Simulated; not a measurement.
# MnPd, a composed functional: a self-consistent calculation at fixed positions

Program: an electronic-structure code (development build), plane waves with its own PAW datasets. The cell is a known structure type with other elements put in, at an estimated volume. It was generated, and needn't be a real material.

## Input

Lengths are in Å, energies in eV and positions fractional. Keys for the starting density, mixing and convergence are left out.

```yaml
crystal:
  lattice:
    - [3.036092, 0.0, 0.0]
    - [0.0, 3.036092, 0.0]
    - [0.0, 0.0, 3.036092]
  atoms:
    - { symbol: Mn, position: [0.0, 0.0, 0.0] }
    - { symbol: Pd, position: [0.5, 0.5, 0.5] }
kpoints:
  mp_grid: { grid: [6, 6, 6], shift: [0.0, 0.0, 0.0] }
magnetization:
  spin_polarized: false
scf:
  occupations: { method: gaussian, width: 0.2204 }
  lower_state_search: "off"
hamiltonian:
  pseudopotentials: { kind: paw }
  xc: { exchange: r2scan, correlation: pbesol }
basis:
  ecutwfc: 500
```

## Result

- Free energy: -10900.0037 eV per cell, -5450.0018 eV per atom (its zero depends on the PAW datasets)
- Energy extrapolated to zero smearing: -10899.9401 eV per cell
- Valence electrons: 33
- k-points at the start of the run: 20
- Spin: not polarised

Electrons near each atom are the smooth valence density's integral over a sphere (radii in Å: Mn 1.40, Pd 1.40). The spheres may overlap, only waves up to 11 Å⁻¹ are summed, and the values aren't ionic charges.

| Atom | Electrons |
|---|---|
| Mn 1 | 14.47 |
| Pd 2 | 17.50 |

Long-wave Fourier components of the smooth valence density, as its integral over the cell times exp(-iG·r), in electrons:

| h k l | d, Å | Re | Im |
|---|---|---|---|
| 0 0 1 | 3.036 | -1.30 | 0.00 |
| 0 1 0 | 3.036 | -1.30 | 0.00 |
| 1 0 0 | 3.036 | -1.30 | 0.00 |
| 0 1 1 | 2.147 | 16.2 | 0.00 |
| 0 1 -1 | 2.147 | 16.2 | 0.00 |
| 1 0 1 | 2.147 | 16.2 | 0.00 |
| 1 0 -1 | 2.147 | 16.2 | 0.00 |
| 1 1 0 | 2.147 | 16.2 | 0.00 |
| 1 -1 0 | 2.147 | 16.2 | 0.00 |
| 1 1 1 | 1.753 | 0.56 | 0.00 |
| 1 1 -1 | 1.753 | 0.56 | 0.00 |
| 1 -1 1 | 1.753 | 0.56 | 0.00 |
| 1 -1 -1 | 1.753 | 0.56 | 0.00 |
| 0 0 2 | 1.518 | 9.67 | 0.00 |

This state isn't known to be the ground state.
